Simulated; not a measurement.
# Be2O2, a composed functional: a self-consistent calculation at fixed positions

Program: an electronic-structure code (development build), plane waves with its own PAW datasets. The cell is strained, with displaced atoms. It was generated, and needn't be a real material.

## Input

Lengths are in Å, energies in eV and positions fractional. Keys for the starting density, mixing and convergence are left out.

```yaml
crystal:
  lattice:
    - [1.350269, 2.339249, -0.000119]
    - [-1.351124, 2.339742, -1.0e-05]
    - [-0.000178, -0.000121, 4.405689]
  atoms:
    - { symbol: Be, position: [0.321258, 0.354871, 0.499173] }
    - { symbol: Be, position: [0.681686, 0.656443, 0.996614] }
    - { symbol: O, position: [0.346613, 0.335173, 0.872766] }
    - { symbol: O, position: [0.668526, 0.678976, 0.375955] }
kpoints:
  mp_grid: { grid: [8, 8, 4], shift: [0.0, 0.0, 0.0] }
magnetization:
  spin_polarized: false
scf:
  occupations: { method: fermi_dirac }
  lower_state_search: "off"
hamiltonian:
  pseudopotentials: { kind: paw }
  xc: { exchange: b88, correlation: vwn5 }
basis:
  ecutwfc: 420
```

## Result

- Free energy: -1352.3114 eV per cell, -338.0778 eV per atom (its zero depends on the PAW datasets)
- Energy extrapolated to zero smearing: -1352.3114 eV per cell
- Valence electrons: 16
- k-points at the start of the run: 132
- Spin: not polarised

Electrons near each atom are the smooth valence density's integral over a sphere (radii in Å: Be 1.31, O 0.95). The spheres may overlap, only waves up to 11 Å⁻¹ are summed, and the values aren't ionic charges.

| Atom | Electrons |
|---|---|
| Be 1 | 4.39 |
| Be 2 | 4.30 |
| O 3 | 5.98 |
| O 4 | 5.98 |

Long-wave Fourier components of the smooth valence density, as the integral over the cell of the density times exp(-iG·r), in electrons:

| h k l | d, Å | Re | Im |
|---|---|---|---|
| 0 0 1 | 4.406 | -0.08 | 0.09 |
| 0 1 0 | 2.340 | -3.87 | 0.17 |
| 1 1 0 | 2.340 | -4.00 | 0.36 |
| 1 0 0 | 2.339 | -4.23 | 0.19 |
| 0 0 2 | 2.203 | 0.33 | 7.12 |
| 0 1 1 | 2.067 | 3.94 | -4.04 |
| 0 1 -1 | 2.067 | -4.25 | -3.63 |
| 1 1 -1 | 2.066 | 4.40 | 3.39 |
| 1 1 1 | 2.066 | -3.63 | 4.09 |
| 1 0 -1 | 2.066 | -4.10 | -3.44 |
| 1 0 1 | 2.066 | 3.77 | -3.87 |
| 0 1 2 | 1.604 | -0.08 | -1.92 |
| 0 1 -2 | 1.604 | 0.09 | 2.08 |
| 1 1 -2 | 1.604 | 0.20 | 2.02 |

This state isn't known to be the ground state.
